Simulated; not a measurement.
# Ho4F12, a composed functional: a self-consistent calculation at fixed positions

Program: an electronic-structure code (development build), plane waves with its own PAW datasets. The cell is a known structure type with other elements put in, at an estimated volume. It was generated, and needn't be a real material.

## Input

Lengths are in Å, energies in eV and positions fractional. Keys for the starting density, mixing and convergence are left out.

```yaml
crystal:
  lattice:
    - [6.386048, 0.0, 0.0]
    - [0.0, 6.88255, 0.0]
    - [0.0, 0.0, 4.402456]
  atoms:
    - { symbol: Ho, position: [0.3677, 0.25, 0.0608] }
    - { symbol: Ho, position: [0.1323, 0.75, 0.5608] }
    - { symbol: Ho, position: [0.8677, 0.25, 0.4392] }
    - { symbol: Ho, position: [0.6323, 0.75, 0.9392] }
    - { symbol: F, position: [0.5228, 0.25, 0.5875] }
    - { symbol: F, position: [0.9772, 0.75, 0.0875] }
    - { symbol: F, position: [0.0228, 0.25, 0.9125] }
    - { symbol: F, position: [0.4772, 0.75, 0.4125] }
    - { symbol: F, position: [0.1638, 0.0639, 0.3781] }
    - { symbol: F, position: [0.3362, 0.9361, 0.8781] }
    - { symbol: F, position: [0.6638, 0.4361, 0.1219] }
    - { symbol: F, position: [0.8362, 0.5639, 0.6219] }
    - { symbol: F, position: [0.8362, 0.9361, 0.6219] }
    - { symbol: F, position: [0.6638, 0.0639, 0.1219] }
    - { symbol: F, position: [0.3362, 0.5639, 0.8781] }
    - { symbol: F, position: [0.1638, 0.4361, 0.3781] }
kpoints:
  mp_grid: { grid: [3, 3, 4], shift: [0.5, 0.5, 0.5] }
magnetization:
  spin_polarized: false
scf:
  occupations: { method: gaussian, width: 0.0193 }
  lower_state_search: "off"
hamiltonian:
  pseudopotentials: { kind: paw }
  xc: { exchange: slater, correlation: lda }
basis:
  ecutwfc: 420
```

## Result

- Free energy: -53940.4289 eV per cell, -3371.2768 eV per atom (its zero depends on the PAW datasets)
- Energy extrapolated to zero smearing: -53940.4045 eV per cell
- Valence electrons: 168
- k-points at the start of the run: 8
- Spin: not polarised

Electrons near each atom are the smooth valence density's integral over a sphere (radii in Å: Ho 1.40, F 0.96). The spheres may overlap, only waves up to 11 Å⁻¹ are summed, and the values aren't ionic charges.

| Atom | Electrons |
|---|---|
| Ho 1 | 18.86 |
| Ho 2 | 18.86 |
| Ho 3 | 18.86 |
| Ho 4 | 18.86 |
| F 5 | 6.68 |
| F 6 | 6.68 |
| F 7 | 6.68 |
| F 8 | 6.68 |
| F 9 | 6.71 |
| F 10 | 6.71 |
| F 11 | 6.71 |
| F 12 | 6.71 |
| F 13 | 6.71 |
| F 14 | 6.71 |
| F 15 | 6.71 |
| F 16 | 6.71 |

Long-wave Fourier components of the smooth valence density, as its integral over the cell times exp(-iG·r), in electrons:

| h k l | d, Å | Re | Im |
|---|---|---|---|
| 0 1 1 | 3.709 | -23.1 | 0.00 |
| 0 1 -1 | 3.709 | 23.1 | 0.00 |
| 1 0 1 | 3.625 | -35.1 | 0.00 |
| 1 0 -1 | 3.625 | -35.1 | 0.00 |
| 0 2 0 | 3.441 | -49.3 | 0.00 |
| 1 1 1 | 3.207 | -30.3 | 0.00 |
| 1 1 -1 | 3.207 | -30.3 | 0.00 |
| 1 -1 1 | 3.207 | 30.3 | 0.00 |
| 1 -1 -1 | 3.207 | 30.3 | 0.00 |
| 2 0 0 | 3.193 | -4.52 | 0.00 |
| 2 1 0 | 2.897 | 31.4 | 0.00 |
| 2 -1 0 | 2.897 | -31.4 | 0.00 |
| 2 0 1 | 2.585 | -3.70 | 0.00 |
| 2 0 -1 | 2.585 | 3.70 | 0.00 |

This state isn't known to be the ground state.
